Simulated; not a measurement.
# LiCaLa, PBE: a self-consistent calculation at fixed positions

Program: an electronic-structure code (development build), plane waves with its own PAW datasets. The cell is a known structure type with other elements put in, at an estimated volume. It was generated, and needn't be a real material.

## Input

Lengths are in Å, energies in eV and positions fractional. Keys for the starting density, mixing and convergence are left out.

```yaml
crystal:
  lattice:
    - [0.0, 5.42693, 0.0]
    - [5.42693, 0.0, 0.0]
    - [2.713465, 2.713465, -5.712204]
  atoms:
    - { symbol: Li, position: [0.0, 0.0, 0.0] }
    - { symbol: Ca, position: [0.25, 0.75, 0.5] }
    - { symbol: La, position: [0.5, 0.5, 0.0] }
kpoints:
  mp_grid: { grid: [4, 4, 3], shift: [0.0, 0.0, 0.0] }
magnetization:
  spin_polarized: false
scf:
  occupations: { method: fermi_dirac }
  lower_state_search: "off"
hamiltonian:
  pseudopotentials: { kind: paw }
  xc: pbe
basis:
  ecutwfc: 420
```

## Result

- Free energy: -8269.4856 eV per cell, -2756.4952 eV per atom (its zero depends on the PAW datasets)
- Energy extrapolated to zero smearing: -8269.3691 eV per cell
- Valence electrons: 24
- k-points at the start of the run: 17
- Spin: not polarised

Electrons near each atom are the smooth valence density's integral over a sphere (radii in Å: Li 1.40, Ca 1.40, La 1.40). The spheres may overlap, only waves up to 11 Å⁻¹ are summed, and the values aren't ionic charges.

| Atom | Electrons |
|---|---|
| Li 1 | 2.34 |
| Ca 2 | 8.27 |
| La 3 | 8.09 |

Long-wave Fourier components of the smooth valence density, as its integral over the cell times exp(-iG·r), in electrons:

| h k l | d, Å | Re | Im |
|---|---|---|---|
| 0 0 1 | 5.712 | 2.29 | 0.00 |
| 0 1 0 | 4.902 | -4.66 | 7.47 |
| 0 1 1 | 4.902 | -4.66 | -7.47 |
| 1 0 0 | 4.902 | -4.66 | -7.47 |
| 1 0 1 | 4.902 | -4.66 | 7.47 |
| 1 1 1 | 3.837 | 0.85 | 0.00 |
| 1 -1 0 | 3.837 | 0.85 | 0.00 |
| 1 1 0 | 3.185 | 11.9 | 0.00 |
| 1 -1 1 | 3.185 | 11.9 | 0.00 |
| 1 -1 -1 | 3.185 | 11.9 | 0.00 |
| 1 1 2 | 3.185 | 11.9 | 0.00 |
| 0 1 2 | 3.117 | -2.46 | 5.53 |
| 0 1 -1 | 3.117 | -2.46 | -5.53 |
| 1 0 2 | 3.117 | -2.46 | -5.53 |

This state isn't known to be the ground state.
